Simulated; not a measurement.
# La2Hf4, PBE: a self-consistent calculation at fixed positions

Program: an electronic-structure code (development build), plane waves with its own PAW datasets. The cell is a known structure type with other elements put in, at an estimated volume. It was generated, and needn't be a real material.

## Input

Lengths are in Å, energies in eV and positions fractional. Keys for the starting density, mixing and convergence are left out.

```yaml
crystal:
  lattice:
    - [0.0, 4.086157, 4.086157]
    - [4.086157, 0.0, 4.086157]
    - [4.086157, 4.086157, 0.0]
  atoms:
    - { symbol: La, position: [0.0, 0.0, 0.0] }
    - { symbol: La, position: [0.25, 0.25, 0.25] }
    - { symbol: Hf, position: [0.625, 0.625, 0.625] }
    - { symbol: Hf, position: [0.125, 0.625, 0.625] }
    - { symbol: Hf, position: [0.625, 0.625, 0.125] }
    - { symbol: Hf, position: [0.625, 0.125, 0.625] }
kpoints:
  mp_grid: { grid: [4, 4, 4], shift: [0.0, 0.0, 0.0] }
magnetization:
  spin_polarized: false
scf:
  occupations: { method: fermi_dirac, width: 0.0352 }
  lower_state_search: "off"
hamiltonian:
  pseudopotentials: { kind: paw }
  xc: pbe
basis:
  ecutwfc: 420
```

## Result

- Free energy: -75382.3399 eV per cell, -12563.7233 eV per atom (its zero depends on the PAW datasets)
- Energy extrapolated to zero smearing: -75382.3137 eV per cell
- Valence electrons: 126
- k-points at the start of the run: 8
- Spin: not polarised

Electrons near each atom are the smooth valence density's integral over a sphere (radii in Å: La 1.40, Hf 1.40). The spheres may overlap, only waves up to 11 Å⁻¹ are summed, and the values aren't ionic charges.

| Atom | Electrons |
|---|---|
| La 1 | 8.45 |
| La 2 | 8.45 |
| Hf 3 | 24.33 |
| Hf 4 | 24.33 |
| Hf 5 | 24.33 |
| Hf 6 | 24.33 |

Long-wave Fourier components of the smooth valence density, as its integral over the cell times exp(-iG·r), in electrons:

| h k l | d, Å | Re | Im |
|---|---|---|---|
| 0 0 1 | 4.718 | -23.6 | 23.6 |
| 0 1 0 | 4.718 | -23.6 | 23.6 |
| 1 0 0 | 4.718 | -23.6 | 23.6 |
| 1 1 1 | 4.718 | -23.6 | -23.6 |
| 0 1 -1 | 2.889 | 7.58 | 0.00 |
| 1 0 -1 | 2.889 | 7.58 | 0.00 |
| 1 1 2 | 2.889 | 7.58 | 0.00 |
| 1 -1 0 | 2.889 | 7.58 | 0.00 |
| 1 2 1 | 2.889 | 7.58 | 0.00 |
| 2 1 1 | 2.889 | 7.58 | 0.00 |
| 0 1 2 | 2.464 | 23.8 | 23.8 |
| 0 2 1 | 2.464 | 23.8 | 23.8 |
| 1 0 2 | 2.464 | 23.8 | 23.8 |
| 1 1 -1 | 2.464 | 23.8 | -23.8 |

This state isn't known to be the ground state.
